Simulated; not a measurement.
# PbMg2Zr2Si2O8, a composed functional: a self-consistent calculation at fixed positions

Program: an electronic-structure code (development build), plane waves with its own PAW datasets. The cell is a stack of two films. It was generated, and needn't be a real material.

## Input

Lengths are in Å, energies in eV and positions fractional. Keys for the starting density, mixing and convergence are left out.

```yaml
crystal:
  lattice:
    - [4.840419, -0.009632, -0.005741]
    - [-0.009632, 4.798348, -0.006891]
    - [-0.010741, -0.012892, 9.046889]
  atoms:
    - { symbol: Pb, position: [0.849924, 0.549259, 0.277262] }
    - { symbol: Mg, position: [0.850752, 0.080475, 0.089818] }
    - { symbol: Mg, position: [0.323947, 0.569593, 0.110331] }
    - { symbol: Zr, position: [0.765406, 0.735439, 0.554004] }
    - { symbol: Zr, position: [0.73302, 0.260197, 0.847578] }
    - { symbol: Si, position: [0.244974, 0.242129, 0.548959] }
    - { symbol: Si, position: [0.240884, 0.755832, 0.839539] }
    - { symbol: O, position: [0.401239, 0.529113, 0.479561] }
    - { symbol: O, position: [0.531573, 0.594667, 0.750439] }
    - { symbol: O, position: [0.113534, 0.969112, 0.456089] }
    - { symbol: O, position: [0.996452, 0.890533, 0.758527] }
    - { symbol: O, position: [0.141731, 0.456566, 0.920594] }
    - { symbol: O, position: [0.980382, 0.380694, 0.637818] }
    - { symbol: O, position: [0.414382, 0.030351, 0.925511] }
    - { symbol: O, position: [0.526894, 0.107338, 0.640839] }
kpoints:
  mp_grid: { grid: [4, 4, 2], shift: [0.0, 0.0, 0.5] }
magnetization:
  spin_polarized: false
scf:
  occupations: { method: fermi_dirac }
  lower_state_search: "off"
hamiltonian:
  pseudopotentials: { kind: paw }
  xc: { exchange: r2scan, correlation: pbe }
total_charge: 1
basis:
  ecutwfc: 500
```

## Result

- Free energy: -30007.7138 eV per cell, -2000.5143 eV per atom (its zero depends on the PAW datasets)
- Energy extrapolated to zero smearing: -30007.6745 eV per cell
- Valence electrons: 113
- k-points at the start of the run: 16
- Spin: not polarised

Electrons near each atom are the smooth valence density's integral over a sphere (radii in Å: Pb 1.40, Mg 1.40, Zr 1.40, Si 1.40, O 0.95). The spheres may overlap, only waves up to 11 Å⁻¹ are summed, and the values aren't ionic charges.

| Atom | Electrons |
|---|---|
| Pb 1 | 12.12 |
| Mg 2 | 8.93 |
| Mg 3 | 9.05 |
| Zr 4 | 9.96 |
| Zr 5 | 10.06 |
| Si 6 | 6.22 |
| Si 7 | 6.43 |
| O 8 | 5.80 |
| O 9 | 5.83 |
| O 10 | 5.78 |
| O 11 | 5.95 |
| O 12 | 5.85 |
| O 13 | 5.89 |
| O 14 | 5.81 |
| O 15 | 5.83 |

Long-wave Fourier components of the smooth valence density, as its integral over the cell times exp(-iG·r), in electrons:

| h k l | d, Å | Re | Im |
|---|---|---|---|
| 0 0 1 | 9.047 | -0.78 | 16.3 |
| 1 0 0 | 4.840 | 6.18 | 9.55 |
| 0 1 0 | 4.798 | -11.6 | 1.65 |
| 0 0 2 | 4.523 | 2.92 | -5.82 |
| 1 0 -1 | 4.272 | -0.92 | 3.33 |
| 1 0 1 | 4.264 | -2.07 | -11.4 |
| 0 1 -1 | 4.244 | -3.85 | -18.6 |
| 0 1 1 | 4.234 | 9.04 | -1.03 |
| 1 -1 0 | 3.414 | -0.61 | 4.35 |
| 1 1 0 | 3.401 | 6.62 | 3.33 |
| 1 0 -2 | 3.309 | -8.05 | -13.2 |
| 1 0 2 | 3.301 | 0.09 | -12.2 |
| 0 1 -2 | 3.296 | 6.46 | -1.38 |
| 0 1 2 | 3.287 | 10.1 | -2.29 |

This state isn't known to be the ground state.
